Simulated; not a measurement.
# EuSn2Al2, PBE: a self-consistent calculation at fixed positions

Program: an electronic-structure code (development build), plane waves with its own PAW datasets. The cell is a known structure type with other elements put in, at an estimated volume. It was generated, and needn't be a real material.

## Input

Lengths are in Å, energies in eV and positions fractional. Keys for the starting density, mixing and convergence are left out.

```yaml
crystal:
  lattice:
    - [2.231682, 3.865386, 0.0]
    - [-2.231682, 3.865386, 0.0]
    - [0.0, 0.0, 7.753163]
  atoms:
    - { symbol: Eu, position: [0.0, 0.0, 0.0] }
    - { symbol: Sn, position: [0.33333, 0.33334, 0.2684] }
    - { symbol: Sn, position: [0.66667, 0.66666, 0.7316] }
    - { symbol: Al, position: [0.33333, 0.33334, 0.6383] }
    - { symbol: Al, position: [0.66667, 0.66666, 0.3617] }
kpoints:
  mp_grid: { grid: [5, 5, 3], shift: [0.0, 0.0, 0.0] }
magnetization:
  spin_polarized: false
scf:
  occupations: { method: fermi_dirac }
  lower_state_search: "off"
hamiltonian:
  pseudopotentials: { kind: paw }
  xc: pbe
basis:
  ecutwfc: 420
```

## Result

- Free energy: -21884.2962 eV per cell, -4376.8592 eV per atom (its zero depends on the PAW datasets)
- Energy extrapolated to zero smearing: -21883.8261 eV per cell
- Valence electrons: 51
- k-points at the start of the run: 12
- Spin: not polarised

Electrons near each atom are the smooth valence density's integral over a sphere (radii in Å: Eu 1.40, Sn 1.40, Al 1.40). The spheres may overlap, only waves up to 11 Å⁻¹ are summed, and the values aren't ionic charges.

| Atom | Electrons |
|---|---|
| Eu 1 | 14.70 |
| Sn 2 | 12.47 |
| Sn 3 | 12.47 |
| Al 4 | 2.00 |
| Al 5 | 2.00 |

Long-wave Fourier components of the smooth valence density, as its integral over the cell times exp(-iG·r), in electrons:

| h k l | d, Å | Re | Im |
|---|---|---|---|
| 0 0 1 | 7.753 | 9.28 | 0.00 |
| 0 0 2 | 3.877 | -8.03 | 0.00 |
| 0 1 0 | 3.865 | 0.66 | 0.00 |
| 1 1 0 | 3.865 | 0.66 | 0.00 |
| 1 0 0 | 3.865 | 0.66 | 0.00 |
| 0 1 1 | 3.459 | -2.40 | 0.00 |
| 0 1 -1 | 3.459 | 27.0 | 0.00 |
| 1 1 1 | 3.459 | 27.0 | 0.00 |
| 1 1 -1 | 3.459 | -2.40 | 0.00 |
| 1 0 1 | 3.459 | -2.40 | 0.00 |
| 1 0 -1 | 3.459 | 27.0 | 0.00 |
| 0 1 2 | 2.737 | 18.7 | 0.00 |
| 0 1 -2 | 2.737 | 13.7 | 0.00 |
| 1 0 2 | 2.737 | 18.7 | 0.00 |

This state isn't known to be the ground state.
